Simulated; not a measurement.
# Se2Ta, PBE with spin-orbit coupling: a self-consistent calculation at fixed positions

Program: an electronic-structure code (development build), plane waves with its own PAW datasets. The cell matches entry 4031648 of the Crystallography Open Database, at 1.045 times its volume per atom.

## Input

Lengths are in Å, energies in eV and positions fractional. Keys for the starting density, mixing and convergence are left out.

```yaml
crystal:
  lattice:
    - [1.74393204, 1.00686325, 6.49809271]
    - [-1.74393204, 1.00686325, 6.49809271]
    - [0.0, -2.01371634, 6.49809271]
  atoms:
    - { symbol: Se, position: [0.25, 0.25, 0.25] }
    - { symbol: Se, position: [0.75, 0.75, 0.75] }
    - { symbol: Ta, position: [0.0, 0.0, 0.0] }
kpoints:
  mp_grid: { grid: [6, 6, 6], shift: [0.0, 0.0, 0.0] }
magnetization:
  noncollinear: true
  spin_orbit: true
scf:
  occupations: { method: fermi_dirac }
hamiltonian:
  pseudopotentials: { kind: paw_fr }
  xc: pbe
basis:
  ecutwfc: 420
```

## Result

- Free energy: -20895.6570 eV per cell, -6965.2190 eV per atom (its zero depends on the PAW datasets)
- Energy extrapolated to zero smearing: -20895.6207 eV per cell
- Valence electrons: 45
- k-points at the start of the run: 32
- Spin: spinor wavefunctions, with every site's spin moment under 0.01 μB

Electrons near each atom are the smooth valence density's integral over a sphere (radii in Å: Se 1.40, Ta 1.40). The spheres may overlap, only waves up to 11 Å⁻¹ are summed, and the values aren't ionic charges.

| Atom | Electrons |
|---|---|
| Se 1 | 15.15 |
| Se 2 | 15.15 |
| Ta 3 | 11.26 |

Long-wave Fourier components of the smooth valence density, as its integral over the cell times exp(-iG·r), in electrons:

| h k l | d, Å | Re | Im |
|---|---|---|---|
| 1 1 1 | 6.498 | 10.9 | 0.00 |
| 2 2 2 | 3.249 | -15.8 | 0.00 |
| 1 0 0 | 2.985 | 6.49 | 0.00 |
| 0 0 1 | 2.985 | 6.49 | 0.00 |
| 0 1 0 | 2.985 | 6.49 | 0.00 |
| 0 1 1 | 2.885 | -15.0 | 0.00 |
| 1 0 1 | 2.885 | -15.0 | 0.00 |
| 1 1 0 | 2.885 | -15.0 | 0.00 |
| 2 1 1 | 2.567 | 24.8 | 0.00 |
| 1 1 2 | 2.567 | 24.8 | 0.00 |
| 1 2 1 | 2.567 | 24.8 | 0.00 |
| 1 2 2 | 2.388 | 4.68 | 0.00 |
| 2 1 2 | 2.388 | 4.68 | 0.00 |
| 2 2 1 | 2.388 | 4.68 | 0.00 |

This state isn't known to be the ground state.
